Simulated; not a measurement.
# TmMg3, r2SCAN: a self-consistent calculation at fixed positions

Program: an electronic-structure code (development build), plane waves with its own PAW datasets. The cell is a known structure type with other elements put in, then strained and with its atoms displaced. It was generated, and needn't be a real material.

## Input

Lengths are in Å, energies in eV and positions fractional. Keys for the starting density, mixing and convergence are left out.

```yaml
crystal:
  lattice:
    - [4.186411, -0.020656, 0.012874]
    - [-0.020656, 3.987404, -0.046027]
    - [0.012874, -0.046027, 4.113743]
  atoms:
    - { symbol: Tm, position: [0.005029, 0.985456, 0.999094] }
    - { symbol: Mg, position: [0.994379, 0.495814, 0.480372] }
    - { symbol: Mg, position: [0.50771, 0.992795, 0.505357] }
    - { symbol: Mg, position: [0.492895, 0.487064, 0.010246] }
kpoints:
  mp_grid: { grid: [4, 5, 5], shift: [0.0, 0.5, 0.5] }
magnetization:
  spin_polarized: false
scf:
  occupations: { method: cold, width: 0.2613 }
hamiltonian:
  pseudopotentials: { kind: paw }
  xc: r2scan
basis:
  ecutwfc: 500
```

## Result

- Free energy: -18698.6640 eV per cell, -4674.6660 eV per atom (its zero depends on the PAW datasets)
- Energy extrapolated to zero smearing: -18698.6898 eV per cell
- Valence electrons: 53
- k-points at the start of the run: 51
- Spin: not polarised

Electrons near each atom are the smooth valence density's integral over a sphere (radii in Å: Tm 1.40, Mg 1.40). The spheres may overlap, only waves up to 11 Å⁻¹ are summed, and the values aren't ionic charges.

| Atom | Electrons |
|---|---|
| Tm 1 | 21.18 |
| Mg 2 | 9.32 |
| Mg 3 | 9.30 |
| Mg 4 | 9.29 |

Long-wave Fourier components of the smooth valence density, as its integral over the cell times exp(-iG·r), in electrons:

| h k l | d, Å | Re | Im |
|---|---|---|---|
| 1 0 0 | 4.186 | 10.4 | -0.27 |
| 0 0 1 | 4.113 | 10.4 | -1.16 |
| 0 1 0 | 3.986 | 10.1 | 1.16 |
| 1 0 1 | 2.943 | 8.54 | -1.96 |
| 1 0 -1 | 2.925 | 8.51 | -0.82 |
| 1 -1 0 | 2.901 | 8.29 | -1.54 |
| 0 1 -1 | 2.896 | 8.37 | -0.93 |
| 1 1 0 | 2.873 | 8.26 | 1.38 |
| 0 1 1 | 2.831 | 8.09 | 2.30 |
| 1 -1 1 | 2.394 | 32.2 | -2.18 |
| 1 1 -1 | 2.369 | 32.1 | 1.71 |
| 1 -1 -1 | 2.348 | 31.9 | -2.63 |
| 1 1 1 | 2.342 | 31.9 | 2.18 |
| 2 0 0 | 2.093 | 29.9 | -0.41 |

This state isn't known to be the ground state.
